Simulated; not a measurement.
# Sb2Pd6, r2SCAN: a self-consistent calculation at fixed positions

Program: an electronic-structure code (development build), plane waves with its own PAW datasets. The cell is a known structure type with other elements put in, at an estimated volume. It was generated, and needn't be a real material.

## Input

Lengths are in Å, energies in eV and positions fractional. Keys for the starting density, mixing and convergence are left out.

```yaml
crystal:
  lattice:
    - [2.39265764, 4.14420145, 0.0]
    - [-2.39265764, 4.14420145, 0.0]
    - [0.0, 0.0, 8.51910556]
  atoms:
    - { symbol: Sb, position: [0.3333, 0.3334, 0.25] }
    - { symbol: Sb, position: [0.6666, 0.6667, 0.75] }
    - { symbol: Pd, position: [0.0, 0.0, 0.25] }
    - { symbol: Pd, position: [0.0, 0.0, 0.75] }
    - { symbol: Pd, position: [0.3333, 0.3334, 0.597] }
    - { symbol: Pd, position: [0.6666, 0.6667, 0.097] }
    - { symbol: Pd, position: [0.3333, 0.3334, 0.903] }
    - { symbol: Pd, position: [0.6667, 0.6667, 0.403] }
kpoints:
  mp_grid: { grid: [4, 4, 2], shift: [0.0, 0.0, 0.5] }
magnetization:
  spin_polarized: false
scf:
  occupations: { method: fermi_dirac }
  lower_state_search: "off"
hamiltonian:
  pseudopotentials: { kind: paw }
  xc: r2scan
basis:
  ecutwfc: 500
```

## Result

- Free energy: -54913.2948 eV per cell, -6864.1619 eV per atom (its zero depends on the PAW datasets)
- Energy extrapolated to zero smearing: -54913.2219 eV per cell
- Valence electrons: 138
- k-points at the start of the run: 16
- Spin: not polarised

Electrons near each atom are the smooth valence density's integral over a sphere (radii in Å: Sb 1.40, Pd 1.40). The spheres may overlap, only waves up to 11 Å⁻¹ are summed, and the values aren't ionic charges.

| Atom | Electrons |
|---|---|
| Sb 1 | 13.00 |
| Sb 2 | 13.00 |
| Pd 3 | 17.17 |
| Pd 4 | 17.17 |
| Pd 5 | 17.11 |
| Pd 6 | 17.11 |
| Pd 7 | 17.11 |
| Pd 8 | 17.11 |

Long-wave Fourier components of the smooth valence density, as its integral over the cell times exp(-iG·r), in electrons:

| h k l | d, Å | Re | Im |
|---|---|---|---|
| 0 0 2 | 4.260 | -31.1 | 0.00 |
| 0 1 0 | 4.144 | -10.9 | 0.01 |
| 1 0 0 | 4.144 | -10.9 | -0.01 |
| 1 1 0 | 4.144 | -10.9 | 0.00 |
| 0 1 1 | 3.727 | 8.86 | 0.00 |
| 0 1 -1 | 3.727 | -8.86 | 0.00 |
| 1 0 1 | 3.727 | 8.86 | 0.00 |
| 1 0 -1 | 3.727 | -8.87 | 0.00 |
| 1 1 1 | 3.727 | -8.86 | 0.00 |
| 1 1 -1 | 3.727 | 8.87 | -0.01 |
| 0 1 2 | 2.970 | -22.3 | 0.00 |
| 0 1 -2 | 2.970 | -22.3 | 0.00 |
| 1 0 2 | 2.970 | -22.3 | 0.01 |
| 1 0 -2 | 2.970 | -22.3 | 0.00 |

This state isn't known to be the ground state.
